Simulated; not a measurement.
# Bi8, BLYP: a self-consistent calculation at fixed positions

Program: an electronic-structure code (development build), plane waves with its own PAW datasets. The cell is strained, with displaced atoms. It was generated, and needn't be a real material.

## Input

Lengths are in Å, energies in eV and positions fractional. Keys for the starting density, mixing and convergence are left out.

```yaml
crystal:
  lattice:
    - [6.813705, 3.999968, 0.020936]
    - [-4.521733, 2.609761, -3.907134]
    - [-0.001547, 5.356939, 4.000381]
  atoms:
    - { symbol: Bi, position: [0.283488, 0.429803, 0.080442] }
    - { symbol: Bi, position: [0.324805, 0.991593, 0.662477] }
    - { symbol: Bi, position: [0.840671, 0.240917, 0.748043] }
    - { symbol: Bi, position: [0.828406, 0.689836, 0.360498] }
    - { symbol: Bi, position: [0.236474, 0.357975, 0.631266] }
    - { symbol: Bi, position: [0.223319, 0.944832, 0.116459] }
    - { symbol: Bi, position: [0.785537, 0.149759, 0.422981] }
    - { symbol: Bi, position: [0.775228, 0.591489, 0.878125] }
kpoints:
  mp_grid: { grid: [3, 3, 3], shift: [0.0, 0.0, 0.0] }
magnetization:
  spin_polarized: false
scf:
  occupations: { method: fermi_dirac }
  lower_state_search: "off"
hamiltonian:
  pseudopotentials: { kind: paw }
  xc: blyp
basis:
  ecutwfc: 420
```

## Result

- Free energy: -99396.0529 eV per cell, -12424.5066 eV per atom (its zero depends on the PAW datasets)
- Energy extrapolated to zero smearing: -99396.0041 eV per cell
- Valence electrons: 120
- k-points at the start of the run: 14
- Spin: not polarised

Electrons near each atom are the smooth valence density's integral over a sphere (radii in Å: Bi 1.40). The spheres may overlap, only waves up to 11 Å⁻¹ are summed, and the values aren't ionic charges.

| Atom | Electrons |
|---|---|
| Bi 1 | 12.83 |
| Bi 2 | 12.97 |
| Bi 3 | 13.38 |
| Bi 4 | 12.92 |
| Bi 5 | 12.99 |
| Bi 6 | 13.02 |
| Bi 7 | 13.12 |
| Bi 8 | 12.93 |

Long-wave Fourier components of the smooth valence density, as its integral over the cell times exp(-iG·r), in electrons:

| h k l | d, Å | Re | Im |
|---|---|---|---|
| 1 0 0 | 6.556 | 12.5 | -2.15 |
| 0 0 1 | 6.040 | -4.95 | 11.1 |
| 0 1 0 | 5.919 | -1.88 | -14.1 |
| 1 0 1 | 5.863 | -3.80 | -16.3 |
| 1 -1 0 | 5.749 | 2.82 | -8.60 |
| 1 -1 1 | 4.749 | 4.60 | -19.0 |
| 0 1 1 | 4.579 | 4.81 | 6.45 |
| 0 1 -1 | 3.946 | -25.9 | 12.2 |
| 1 1 1 | 3.755 | 17.4 | -10.4 |
| 1 -1 -1 | 3.753 | 8.48 | -1.05 |
| 2 -1 1 | 3.753 | 0.01 | -3.27 |
| 1 0 -1 | 3.720 | -2.25 | -9.82 |
| 1 1 0 | 3.692 | -8.02 | -9.33 |
| 2 0 1 | 3.597 | -8.61 | -12.1 |

This state isn't known to be the ground state.
